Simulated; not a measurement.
# F6Cs2Cr, RPBE: a self-consistent calculation at fixed positions

Program: an electronic-structure code (development build), plane waves with its own PAW datasets. The cell is a known structure type with other elements put in, at an estimated volume. It was generated, and needn't be a real material.

## Input

Lengths are in Å, energies in eV and positions fractional. Keys for the starting density, mixing and convergence are left out.

```yaml
crystal:
  lattice:
    - [-3.14834287, 3.14834287, 4.44939982]
    - [3.14834287, -3.14834287, 4.44939982]
    - [3.14834287, 3.14834287, -4.44939982]
  atoms:
    - { symbol: F, position: [0.199, 0.199, 0.0] }
    - { symbol: F, position: [0.801, 0.801, 0.0] }
    - { symbol: F, position: [0.197, 0.197, 0.394] }
    - { symbol: F, position: [0.197, 0.803, 0.0] }
    - { symbol: F, position: [0.803, 0.803, 0.606] }
    - { symbol: F, position: [0.803, 0.197, 0.0] }
    - { symbol: Cs, position: [0.75, 0.25, 0.5] }
    - { symbol: Cs, position: [0.25, 0.75, 0.5] }
    - { symbol: Cr, position: [0.0, 0.0, 0.0] }
kpoints:
  mp_grid: { grid: [4, 4, 4], shift: [0.0, 0.0, 0.0] }
magnetization:
  spin_polarized: false
scf:
  occupations: { method: tetrahedron }
  lower_state_search: "off"
hamiltonian:
  pseudopotentials: { kind: paw }
  xc: rpbe
basis:
  ecutwfc: 420
```

## Result

- Free energy: -19612.0257 eV per cell, -2179.1140 eV per atom (its zero depends on the PAW datasets)
- Valence electrons: 74
- k-points at the start of the run: 13
- Spin: not polarised

Electrons near each atom are the smooth valence density's integral over a sphere (radii in Å: F 0.96, Cs 1.40, Cr 1.40). The spheres may overlap, only waves up to 11 Å⁻¹ are summed, and the values aren't ionic charges.

| Atom | Electrons |
|---|---|
| F 1 | 6.76 |
| F 2 | 6.76 |
| F 3 | 6.76 |
| F 4 | 6.76 |
| F 5 | 6.76 |
| F 6 | 6.76 |
| Cs 7 | 6.71 |
| Cs 8 | 6.71 |
| Cr 9 | 16.52 |

Long-wave Fourier components of the smooth valence density, as its integral over the cell times exp(-iG·r), in electrons:

| h k l | d, Å | Re | Im |
|---|---|---|---|
| 0 1 0 | 5.140 | 24.3 | 0.00 |
| 0 1 -1 | 5.140 | 24.3 | 0.00 |
| 1 0 0 | 5.140 | 24.3 | 0.00 |
| 1 0 -1 | 5.140 | 24.3 | 0.00 |
| 0 0 1 | 4.452 | 16.0 | 0.00 |
| 1 -1 0 | 4.452 | 16.0 | 0.00 |
| 1 1 -1 | 4.449 | 15.8 | 0.00 |
| 1 -1 1 | 3.148 | 9.59 | 0.00 |
| 1 -1 -1 | 3.148 | 9.59 | 0.00 |
| 0 2 -1 | 3.147 | 9.41 | 0.00 |
| 1 1 0 | 3.147 | 9.41 | 0.00 |
| 1 1 -2 | 3.147 | 9.41 | 0.00 |
| 2 0 -1 | 3.147 | 9.41 | 0.00 |
| 0 1 1 | 2.685 | 6.44 | 0.00 |

This state isn't known to be the ground state.
